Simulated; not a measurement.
# Sm2P4Cu2, PBE: a self-consistent calculation at fixed positions

Program: an electronic-structure code (development build), plane waves with its own PAW datasets. The cell is strained, with displaced atoms. It was generated, and needn't be a real material.

## Input

Lengths are in Å, energies in eV and positions fractional. Keys for the starting density, mixing and convergence are left out.

```yaml
crystal:
  lattice:
    - [0.011113, 3.990037, -0.064911]
    - [3.593486, 0.011113, 0.029827]
    - [1.726816, 2.164848, -9.565091]
  atoms:
    - { symbol: Sm, position: [0.122802, 0.12264, 0.762967] }
    - { symbol: Sm, position: [0.879057, 0.902051, 0.232265] }
    - { symbol: P, position: [0.343073, 0.343712, 0.321431] }
    - { symbol: P, position: [0.654284, 0.662111, 0.680613] }
    - { symbol: Cu, position: [0.739331, 0.260739, 0.497025] }
    - { symbol: Cu, position: [0.2409, 0.754387, 0.494125] }
    - { symbol: P, position: [0.489686, 0.012894, 0.997874] }
    - { symbol: P, position: [0.000468, 0.510294, 0.00047] }
kpoints:
  mp_grid: { grid: [5, 5, 2], shift: [0.5, 0.5, 0.0] }
magnetization:
  spin_polarized: false
scf:
  occupations: { method: gaussian, width: 0.0325 }
hamiltonian:
  pseudopotentials: { kind: paw }
  xc: pbe
basis:
  ecutwfc: 420
```

## Result

- Free energy: -32758.6934 eV per cell, -4094.8367 eV per atom (its zero depends on the PAW datasets)
- Energy extrapolated to zero smearing: -32758.6808 eV per cell
- Valence electrons: 90
- k-points at the start of the run: 26
- Spin: not polarised

Electrons near each atom are the smooth valence density's integral over a sphere (radii in Å: Sm 1.40, P 1.39, Cu 1.40). The spheres may overlap, only waves up to 11 Å⁻¹ are summed, and the values aren't ionic charges.

| Atom | Electrons |
|---|---|
| Sm 1 | 13.88 |
| Sm 2 | 13.88 |
| P 3 | 4.69 |
| P 4 | 4.64 |
| Cu 5 | 18.62 |
| Cu 6 | 18.65 |
| P 7 | 4.35 |
| P 8 | 4.47 |

Long-wave Fourier components of the smooth valence density, as its integral over the cell times exp(-iG·r), in electrons:

| h k l | d, Å | Re | Im |
|---|---|---|---|
| 0 0 1 | 9.543 | -28.8 | -0.91 |
| 0 0 2 | 4.771 | 12.2 | 1.28 |
| 1 0 1 | 3.930 | 13.5 | -0.11 |
| 1 0 0 | 3.878 | 12.2 | -0.31 |
| 0 1 0 | 3.542 | 12.1 | -1.16 |
| 0 1 1 | 3.521 | 12.4 | -0.84 |
| 1 0 2 | 3.431 | -6.17 | -0.47 |
| 1 0 -1 | 3.329 | -7.00 | 0.22 |
| 0 0 3 | 3.181 | -27.2 | -2.76 |
| 0 1 -1 | 3.151 | -5.88 | 0.81 |
| 0 1 2 | 3.107 | -8.61 | 0.45 |
| 1 0 3 | 2.805 | -15.7 | -0.81 |
| 1 0 -2 | 2.712 | -14.4 | 0.41 |
| 1 1 1 | 2.678 | -12.3 | -2.17 |

This state isn't known to be the ground state.
